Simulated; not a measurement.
# CaMg2As2, a composed functional: a self-consistent calculation at fixed positions

Program: an electronic-structure code (development build), plane waves with its own PAW datasets. The cell is strained, with displaced atoms. It was generated, and needn't be a real material.

## Input

Lengths are in Å, energies in eV and positions fractional. Keys for the starting density, mixing and convergence are left out.

```yaml
crystal:
  lattice:
    - [2.179578, 3.828305, -0.044912]
    - [-2.167016, 3.821052, -0.041665]
    - [-0.005335, -0.082119, 7.449559]
  atoms:
    - { symbol: Ca, position: [0.991994, 0.001793, 0.000415] }
    - { symbol: Mg, position: [0.353484, 0.314013, 0.631787] }
    - { symbol: Mg, position: [0.655145, 0.659278, 0.360852] }
    - { symbol: As, position: [0.33027, 0.335246, 0.24174] }
    - { symbol: As, position: [0.665512, 0.67059, 0.763317] }
kpoints:
  mp_grid: { grid: [5, 5, 3], shift: [0.0, 0.0, 0.0] }
magnetization:
  spin_polarized: false
scf:
  occupations: { method: cold, width: 0.149 }
  lower_state_search: "off"
hamiltonian:
  pseudopotentials: { kind: paw }
  xc: { exchange: rpbe, correlation: lda }
basis:
  ecutwfc: 420
```

## Result

- Free energy: -15523.2991 eV per cell, -3104.6598 eV per atom (its zero depends on the PAW datasets)
- Energy extrapolated to zero smearing: -15523.2991 eV per cell
- Valence electrons: 60
- k-points at the start of the run: 38
- Spin: not polarised

Electrons near each atom are the smooth valence density's integral over a sphere (radii in Å: Ca 1.40, Mg 1.40, As 1.40). The spheres may overlap, only waves up to 11 Å⁻¹ are summed, and the values aren't ionic charges.

| Atom | Electrons |
|---|---|
| Ca 1 | 8.40 |
| Mg 2 | 8.89 |
| Mg 3 | 8.91 |
| As 4 | 14.24 |
| As 5 | 14.22 |

Long-wave Fourier components of the smooth valence density, as the integral over the cell of the density times exp(-iG·r), in electrons:

| h k l | d, Å | Re | Im |
|---|---|---|---|
| 0 0 1 | 7.448 | -1.45 | -0.32 |
| 1 1 0 | 3.824 | -12.3 | -0.06 |
| 1 0 0 | 3.784 | -14.0 | 0.42 |
| 0 1 0 | 3.774 | -12.1 | -0.46 |
| 0 0 2 | 3.724 | -18.5 | 0.61 |
| 1 1 -1 | 3.433 | 0.90 | 0.53 |
| 1 0 -1 | 3.391 | 21.1 | 1.03 |
| 0 1 -1 | 3.380 | 19.2 | -0.43 |
| 1 1 1 | 3.371 | 18.6 | -0.61 |
| 1 0 1 | 3.357 | 1.22 | 0.29 |
| 0 1 1 | 3.353 | 0.81 | 2.13 |
| 1 1 -2 | 2.698 | 1.25 | 0.30 |
| 1 0 -2 | 2.671 | 28.2 | -0.08 |
| 0 1 -2 | 2.664 | 28.9 | 0.61 |

This state isn't known to be the ground state.
